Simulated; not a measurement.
# Ge2Ag2Ti2, LDA: a self-consistent calculation at fixed positions

Program: an electronic-structure code (development build), plane waves with its own PAW datasets. The cell is a known structure type with other elements put in, at an estimated volume. It was generated, and needn't be a real material.

## Input

Lengths are in Å, energies in eV and positions fractional. Keys for the starting density, mixing and convergence are left out.

```yaml
crystal:
  lattice:
    - [0.0, 3.81876762, 0.0]
    - [3.81876762, 0.0, 0.0]
    - [1.90938381, 1.90938381, -7.23038683]
  atoms:
    - { symbol: Ge, position: [0.122, 0.122, 0.756] }
    - { symbol: Ge, position: [0.878, 0.878, 0.244] }
    - { symbol: Ag, position: [0.327, 0.327, 0.346] }
    - { symbol: Ag, position: [0.673, 0.673, 0.654] }
    - { symbol: Ti, position: [0.5, 0.0, 0.0], spin: 1, spin_axis: [0.64078, 0.73107, -0.23441] }
    - { symbol: Ti, position: [0.0, 0.5, 0.0], spin: 1, spin_axis: [-0.23071, -0.713, -0.66212] }
kpoints:
  mp_grid: { grid: [5, 5, 3], shift: [0.0, 0.0, 0.5] }
magnetization:
  noncollinear: true
  spin_orbit: false
scf:
  occupations: { method: fermi_dirac }
hamiltonian:
  pseudopotentials: { kind: paw }
  xc: lda
basis:
  ecutwfc: 420
```

## Result

- Free energy: -28248.4798 eV per cell, -4708.0800 eV per atom (its zero depends on the PAW datasets)
- Energy extrapolated to zero smearing: -28248.3751 eV per cell
- Valence electrons: 90
- k-points at the start of the run: 24
- Spin: spinor wavefunctions, with every site's spin moment under 0.01 μB

Electrons near each atom are the smooth valence density's integral over a sphere (radii in Å: Ge 1.40, Ag 1.40, Ti 1.40). The spheres may overlap, only waves up to 11 Å⁻¹ are summed, and the values aren't ionic charges.

| Atom | Electrons |
|---|---|
| Ge 1 | 13.16 |
| Ge 2 | 13.16 |
| Ag 3 | 18.01 |
| Ag 4 | 18.01 |
| Ti 5 | 11.22 |
| Ti 6 | 11.22 |

Long-wave Fourier components of the smooth valence density, as its integral over the cell times exp(-iG·r), in electrons:

| h k l | d, Å | Re | Im |
|---|---|---|---|
| 0 0 1 | 7.230 | 2.77 | 0.00 |
| 0 1 0 | 3.692 | 2.17 | 0.00 |
| 0 1 1 | 3.692 | 2.17 | 0.00 |
| 1 0 0 | 3.692 | 2.17 | 0.00 |
| 1 0 1 | 3.692 | 2.17 | 0.00 |
| 0 0 2 | 3.615 | -14.6 | 0.00 |
| 0 1 2 | 2.993 | 12.2 | 0.00 |
| 0 1 -1 | 2.993 | 12.2 | 0.00 |
| 1 0 2 | 2.993 | 12.2 | 0.00 |
| 1 0 -1 | 2.993 | 12.2 | 0.00 |
| 1 1 1 | 2.700 | 28.0 | 0.00 |
| 1 -1 0 | 2.700 | 28.0 | 0.00 |
| 1 1 0 | 2.530 | -24.2 | 0.00 |
| 1 1 2 | 2.530 | -24.2 | 0.00 |

This state isn't known to be the ground state.
